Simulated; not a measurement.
# OCH4, a composed functional: a self-consistent calculation at fixed positions

Program: an electronic-structure code (development build), plane waves with its own PAW datasets. The system is an isolated atom, molecule or cluster in a periodic box.

## Input

Lengths are in Å, energies in eV and positions fractional. Keys for the starting density, mixing and convergence are left out.

```yaml
crystal:
  lattice:
    - [11.050639, 0.0, 0.0]
    - [0.0, 11.145275, 0.0]
    - [0.0, 0.0, 12.149742]
  atoms:
    - { symbol: O, position: [0.443976618, 0.541329989, 0.442072268] }
    - { symbol: C, position: [0.475622768, 0.499282927, 0.550723968] }
    - { symbol: H, position: [0.478100829, 0.478134203, 0.389589055] }
    - { symbol: H, position: [0.46498984, 0.575299254, 0.610410945] }
    - { symbol: H, position: [0.428337818, 0.424700746, 0.576733592] }
    - { symbol: H, position: [0.571662182, 0.478708318, 0.547393689] }
kpoints:
  mp_grid: { grid: [1, 1, 1], shift: [0, 0, 0] }
magnetization:
  spin_polarized: false
scf:
  occupations: { method: fixed }
hamiltonian:
  pseudopotentials: { kind: paw }
  xc: { preset: r2scan0, exx: 0.365 }
basis:
  ecutwfc: 500
```

## Result

- Free energy: -882.9627 eV per cell, -147.1604 eV per atom (its zero depends on the PAW datasets)
- Valence electrons: 14
- k-points at the start of the run: 1
- Spin: not polarised

Electrons near each atom are the smooth valence density's integral over a sphere (radii in Å: O 0.95, C 1.06, H 0.66). The spheres may overlap, only waves up to 11 Å⁻¹ are summed, and the values aren't ionic charges.

| Atom | Electrons |
|---|---|
| O 1 | 5.93 |
| C 2 | 4.74 |
| H 3 | 0.93 |
| H 4 | 0.85 |
| H 5 | 0.97 |
| H 6 | 0.90 |

Long-wave Fourier components of the smooth valence density, as its integral over the cell times exp(-iG·r), in electrons:

| h k l | d, Å | Re | Im |
|---|---|---|---|
| 0 0 1 | 12.150 | -12.5 | -0.19 |
| 0 1 0 | 11.145 | -13.1 | 1.39 |
| 1 0 0 | 11.051 | -12.9 | -3.04 |
| 0 1 1 | 8.213 | 12.2 | -1.00 |
| 0 1 -1 | 8.213 | 11.2 | -1.45 |
| 1 0 1 | 8.175 | 11.0 | 2.85 |
| 1 0 -1 | 8.175 | 12.0 | 2.55 |
| 1 1 0 | 7.847 | 12.6 | 1.53 |
| 1 -1 0 | 7.847 | 11.6 | 4.12 |
| 1 1 1 | 6.592 | -11.2 | -1.74 |
| 1 1 -1 | 6.592 | -11.3 | -0.99 |
| 1 -1 1 | 6.592 | -9.46 | -3.64 |
| 1 -1 -1 | 6.592 | -11.3 | -3.66 |
| 0 0 2 | 6.075 | 8.64 | 0.46 |

This state isn't known to be the ground state.
